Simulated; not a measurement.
# Si2Ag2Ce, PBE: a self-consistent calculation at fixed positions

Program: an electronic-structure code (development build), plane waves with its own PAW datasets. The cell is a known structure type with other elements put in, at an estimated volume. It was generated, and needn't be a real material.

## Input

Lengths are in Å, energies in eV and positions fractional. Keys for the starting density, mixing and convergence are left out.

```yaml
crystal:
  lattice:
    - [0.0, 4.3089, 0.0]
    - [4.3089, 0.0, 0.0]
    - [2.15445, 2.15445, -5.190243]
  atoms:
    - { symbol: Si, position: [0.375, 0.375, 0.25] }
    - { symbol: Si, position: [0.625, 0.625, 0.75] }
    - { symbol: Ag, position: [0.75, 0.25, 0.5] }
    - { symbol: Ag, position: [0.25, 0.75, 0.5] }
    - { symbol: Ce, position: [0.0, 0.0, 0.0] }
kpoints:
  mp_grid: { grid: [5, 5, 4], shift: [0.0, 0.0, 0.0] }
magnetization:
  spin_polarized: false
scf:
  occupations: { method: fermi_dirac }
  lower_state_search: "off"
hamiltonian:
  pseudopotentials: { kind: paw }
  xc: pbe
basis:
  ecutwfc: 420
```

## Result

- Free energy: -23030.0690 eV per cell, -4606.0138 eV per atom (its zero depends on the PAW datasets)
- Energy extrapolated to zero smearing: -23029.9476 eV per cell
- Valence electrons: 58
- k-points at the start of the run: 33
- Spin: not polarised

Electrons near each atom are the smooth valence density's integral over a sphere (radii in Å: Si 1.40, Ag 1.40, Ce 1.40). The spheres may overlap, only waves up to 11 Å⁻¹ are summed, and the values aren't ionic charges.

| Atom | Electrons |
|---|---|
| Si 1 | 3.45 |
| Si 2 | 3.45 |
| Ag 3 | 18.35 |
| Ag 4 | 18.35 |
| Ce 5 | 9.27 |

Long-wave Fourier components of the smooth valence density, as its integral over the cell times exp(-iG·r), in electrons:

| h k l | d, Å | Re | Im |
|---|---|---|---|
| 0 0 1 | 5.190 | -24.3 | 0.00 |
| 0 1 0 | 3.980 | 3.89 | 0.00 |
| 0 1 1 | 3.980 | 3.89 | 0.00 |
| 1 0 0 | 3.980 | 3.89 | 0.00 |
| 1 0 1 | 3.980 | 3.89 | 0.00 |
| 1 1 1 | 3.047 | -18.7 | 0.00 |
| 1 -1 0 | 3.047 | -18.7 | 0.00 |
| 0 1 2 | 2.698 | 4.76 | 0.00 |
| 0 1 -1 | 2.698 | 4.76 | 0.00 |
| 1 0 2 | 2.698 | 4.76 | 0.00 |
| 1 0 -1 | 2.698 | 4.76 | 0.00 |
| 1 1 0 | 2.628 | 26.1 | 0.00 |
| 1 1 2 | 2.628 | 26.1 | 0.00 |
| 1 -1 1 | 2.628 | 26.1 | 0.00 |

This state isn't known to be the ground state.
